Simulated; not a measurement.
# I2Pd2Br2, a composed functional: a self-consistent calculation at fixed positions

Program: an electronic-structure code (development build), plane waves with its own PAW datasets. The cell is a known structure type with other elements put in, at an estimated volume. It was generated, and needn't be a real material.

## Input

Lengths are in Å, energies in eV and positions fractional. Keys for the starting density, mixing and convergence are left out.

```yaml
crystal:
  lattice:
    - [4.17210549, 0.0, 0.0]
    - [0.0, 3.72078878, 0.0]
    - [0.0, 0.0, 8.91196452]
  atoms:
    - { symbol: I, position: [0.0, 0.5, 0.113] }
    - { symbol: I, position: [0.5, 0.0, 0.887] }
    - { symbol: Pd, position: [0.0, 0.0, 0.98] }
    - { symbol: Pd, position: [0.5, 0.5, 0.02] }
    - { symbol: Br, position: [0.0, 0.0, 0.336] }
    - { symbol: Br, position: [0.5, 0.5, 0.664] }
kpoints:
  mp_grid: { grid: [4, 5, 2], shift: [0.0, 0.5, 0.5] }
magnetization:
  spin_polarized: false
scf:
  occupations: { method: fermi_dirac }
  lower_state_search: "off"
hamiltonian:
  pseudopotentials: { kind: paw }
  xc: { exchange: { rpw86: 0.41, rpbe: 0.59 }, correlation: pbe }
basis:
  ecutwfc: 420
```

## Result

- Free energy: -34657.2482 eV per cell, -5776.2080 eV per atom (its zero depends on the PAW datasets)
- Energy extrapolated to zero smearing: -34657.2036 eV per cell
- Valence electrons: 84
- k-points at the start of the run: 9
- Spin: not polarised

Electrons near each atom are the smooth valence density's integral over a sphere (radii in Å: I 1.40, Pd 1.40, Br 1.40). The spheres may overlap, only waves up to 11 Å⁻¹ are summed, and the values aren't ionic charges.

| Atom | Electrons |
|---|---|
| I 1 | 16.31 |
| I 2 | 16.31 |
| Pd 3 | 18.89 |
| Pd 4 | 18.89 |
| Br 5 | 6.14 |
| Br 6 | 6.14 |

Long-wave Fourier components of the smooth valence density, as its integral over the cell times exp(-iG·r), in electrons:

| h k l | d, Å | Re | Im |
|---|---|---|---|
| 0 0 1 | 8.912 | 51.0 | 0.00 |
| 0 0 2 | 4.456 | 27.7 | 0.00 |
| 1 0 1 | 3.779 | 0.00 | -19.0 |
| 1 0 -1 | 3.779 | 0.00 | 19.0 |
| 0 1 1 | 3.434 | 0.00 | 11.5 |
| 0 1 -1 | 3.434 | 0.00 | -11.5 |
| 1 0 2 | 3.046 | 0.00 | -9.21 |
| 1 0 -2 | 3.046 | 0.00 | 9.21 |
| 0 0 3 | 2.971 | 16.7 | 0.00 |
| 0 1 2 | 2.856 | 0.00 | 29.2 |
| 0 1 -2 | 2.856 | 0.00 | -29.2 |
| 1 1 0 | 2.777 | 8.03 | 0.00 |
| 1 -1 0 | 2.777 | 8.03 | 0.00 |
| 1 1 1 | 2.651 | 5.00 | 0.00 |

This state isn't known to be the ground state.
